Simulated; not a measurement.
# BaNiZr2O5F, r2SCAN +U: a self-consistent calculation at fixed positions

Program: an electronic-structure code (development build), plane waves with its own PAW datasets. The cell is a crystal's, with a point defect. It was generated, and needn't be a real material.

## Input

Lengths are in Å, energies in eV and positions fractional. Keys for the starting density, mixing and convergence are left out.

```yaml
crystal:
  lattice:
    - [0.199706, 5.672273, -0.172953]
    - [3.669049, 0.128433, -0.018026]
    - [1.961878, 3.070044, -5.948061]
  atoms:
    - { symbol: Ba, position: [0.021807, 0.984375, 0.987673] }
    - { symbol: Ni, position: [0.490838, 0.463516, 0.993576] }
    - { symbol: Zr, position: [0.706686, 0.259917, 0.595434] }
    - { symbol: Zr, position: [0.285778, 0.797476, 0.40493] }
    - { symbol: O, position: [0.129976, 0.372146, 0.262331] }
    - { symbol: O, position: [0.593094, 0.349744, 0.292686] }
    - { symbol: O, position: [0.900598, 0.644823, 0.730146] }
    - { symbol: O, position: [0.397157, 0.692359, 0.713882] }
    - { symbol: O, position: [0.515135, 0.009735, 0.984244] }
    - { symbol: F, position: [0.342273, 0.181234, 0.595497] }
kpoints:
  mp_grid: { grid: [4, 5, 3], shift: [0.0, 0.5, 0.0] }
magnetization:
  spin_polarized: false
scf:
  occupations: { method: fermi_dirac }
  lower_state_search: "off"
hamiltonian:
  pseudopotentials: { kind: paw }
  xc: r2scan
  hubbard:
    projectors: all-electron-ortho-atomic
    sites: [{ species: Ni, l: d, u: 6.52, j: 0.75 }]
basis:
  ecutwfc: 500
```

## Result

- Free energy: -23855.8360 eV per cell, -2385.5836 eV per atom (its zero depends on the PAW datasets)
- Energy extrapolated to zero smearing: -23855.7744 eV per cell
- Valence electrons: 89
- k-points at the start of the run: 31
- Spin: not polarised

Electrons near each atom are the smooth valence density's integral over a sphere (radii in Å: Ba 1.40, Ni 1.38, Zr 1.40, O 0.95, F 0.96). The spheres may overlap, only waves up to 11 Å⁻¹ are summed, and the values aren't ionic charges.

| Atom | Electrons |
|---|---|
| Ba 1 | 7.49 |
| Ni 2 | 18.67 |
| Zr 3 | 9.87 |
| Zr 4 | 9.80 |
| O 5 | 5.69 |
| O 6 | 5.68 |
| O 7 | 5.66 |
| O 8 | 5.71 |
| O 9 | 5.87 |
| F 10 | 6.93 |

Eigenvalues of the Hubbard occupation matrices (for one spin):

- Ni 2 3d: 0.40 0.96 0.97 0.99 0.99

Long-wave Fourier components of the smooth valence density, as its integral over the cell times exp(-iG·r), in electrons:

| h k l | d, Å | Re | Im |
|---|---|---|---|
| 0 0 1 | 5.845 | 4.42 | 5.55 |
| 1 0 1 | 5.212 | -14.7 | 1.00 |
| 1 0 0 | 4.976 | -23.6 | -7.77 |
| 0 1 1 | 3.501 | -11.5 | 3.01 |
| 0 1 0 | 3.488 | -12.0 | -7.83 |
| 1 0 2 | 3.301 | -11.3 | -0.74 |
| 1 1 1 | 3.177 | 6.20 | 2.71 |
| 1 0 -1 | 3.123 | -3.91 | 4.93 |
| 1 -1 0 | 2.981 | 2.92 | -10.1 |
| 0 0 2 | 2.922 | 10.5 | -2.70 |
| 1 1 2 | 2.837 | 17.2 | 9.33 |
| 2 0 1 | 2.827 | 12.9 | -2.51 |
| 1 1 0 | 2.747 | 15.0 | 4.02 |
| 1 -1 1 | 2.683 | 20.9 | 3.34 |

This state isn't known to be the ground state.
